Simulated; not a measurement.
# F8Ba2Cu2, PBE: a self-consistent calculation at fixed positions

Program: an electronic-structure code (development build), plane waves with its own PAW datasets. The cell is strained, with displaced atoms. It was generated, and needn't be a real material.

## Input

Lengths are in Å, energies in eV and positions fractional. Keys for the starting density, mixing and convergence are left out.

```yaml
crystal:
  lattice:
    - [4.247695, 0.10336, 0.000875]
    - [1.962527, -6.91275, 0.010348]
    - [-0.001085, 0.007875, -5.269832]
  atoms:
    - { symbol: F, position: [0.911393, 0.144202, 0.971855] }
    - { symbol: F, position: [0.083942, 0.848443, 0.481715] }
    - { symbol: F, position: [0.480241, 0.042772, 0.662667] }
    - { symbol: F, position: [0.449035, 0.981198, 0.1612] }
    - { symbol: F, position: [0.304329, 0.385047, 0.738595] }
    - { symbol: F, position: [0.683153, 0.598396, 0.264791] }
    - { symbol: F, position: [0.33501, 0.336165, 0.264862] }
    - { symbol: F, position: [0.723081, 0.631802, 0.745232] }
    - { symbol: Ba, position: [0.126676, 0.721251, 0.000293] }
    - { symbol: Ba, position: [0.856252, 0.279593, 0.48913] }
    - { symbol: Cu, position: [0.408442, 0.186861, 0.959415] }
    - { symbol: Cu, position: [0.613753, 0.809803, 0.451009] }
kpoints:
  mp_grid: { grid: [5, 3, 4], shift: [0.5, 0.5, 0.5] }
magnetization:
  spin_polarized: false
scf:
  occupations: { method: fermi_dirac }
  lower_state_search: "off"
hamiltonian:
  pseudopotentials: { kind: paw }
  xc: pbe
basis:
  ecutwfc: 420
```

## Result

- Free energy: -31624.7291 eV per cell, -2635.3941 eV per atom (its zero depends on the PAW datasets)
- Energy extrapolated to zero smearing: -31624.6636 eV per cell
- Valence electrons: 114
- k-points at the start of the run: 30
- Spin: not polarised

Electrons near each atom are the smooth valence density's integral over a sphere (radii in Å: F 0.96, Ba 1.40, Cu 1.40). The spheres may overlap, only waves up to 11 Å⁻¹ are summed, and the values aren't ionic charges.

| Atom | Electrons |
|---|---|
| F 1 | 6.71 |
| F 2 | 6.71 |
| F 3 | 6.75 |
| F 4 | 6.77 |
| F 5 | 6.77 |
| F 6 | 6.79 |
| F 7 | 6.75 |
| F 8 | 6.74 |
| Ba 9 | 7.40 |
| Ba 10 | 7.43 |
| Cu 11 | 19.78 |
| Cu 12 | 19.30 |

Long-wave Fourier components of the smooth valence density, as the integral over the cell of the density times exp(-iG·r), in electrons:

| h k l | d, Å | Re | Im |
|---|---|---|---|
| 0 1 0 | 6.958 | 13.2 | -2.05 |
| 0 0 1 | 5.270 | -1.69 | -0.84 |
| 0 1 -1 | 4.207 | -7.26 | -25.6 |
| 0 1 1 | 4.195 | 11.2 | -26.9 |
| 1 0 0 | 4.114 | -28.7 | 0.26 |
| 1 1 0 | 4.007 | -31.3 | 0.84 |
| 0 2 0 | 3.479 | -23.4 | -2.59 |
| 1 0 1 | 3.244 | 3.00 | -15.1 |
| 1 0 -1 | 3.243 | -3.86 | -20.1 |
| 1 -1 0 | 3.208 | 11.6 | -7.43 |
| 1 1 -1 | 3.192 | 9.13 | 15.6 |
| 1 1 1 | 3.188 | -6.47 | 13.3 |
| 1 2 0 | 3.060 | 11.3 | 0.40 |
| 0 2 -1 | 2.907 | -9.13 | -31.1 |

This state isn't known to be the ground state.
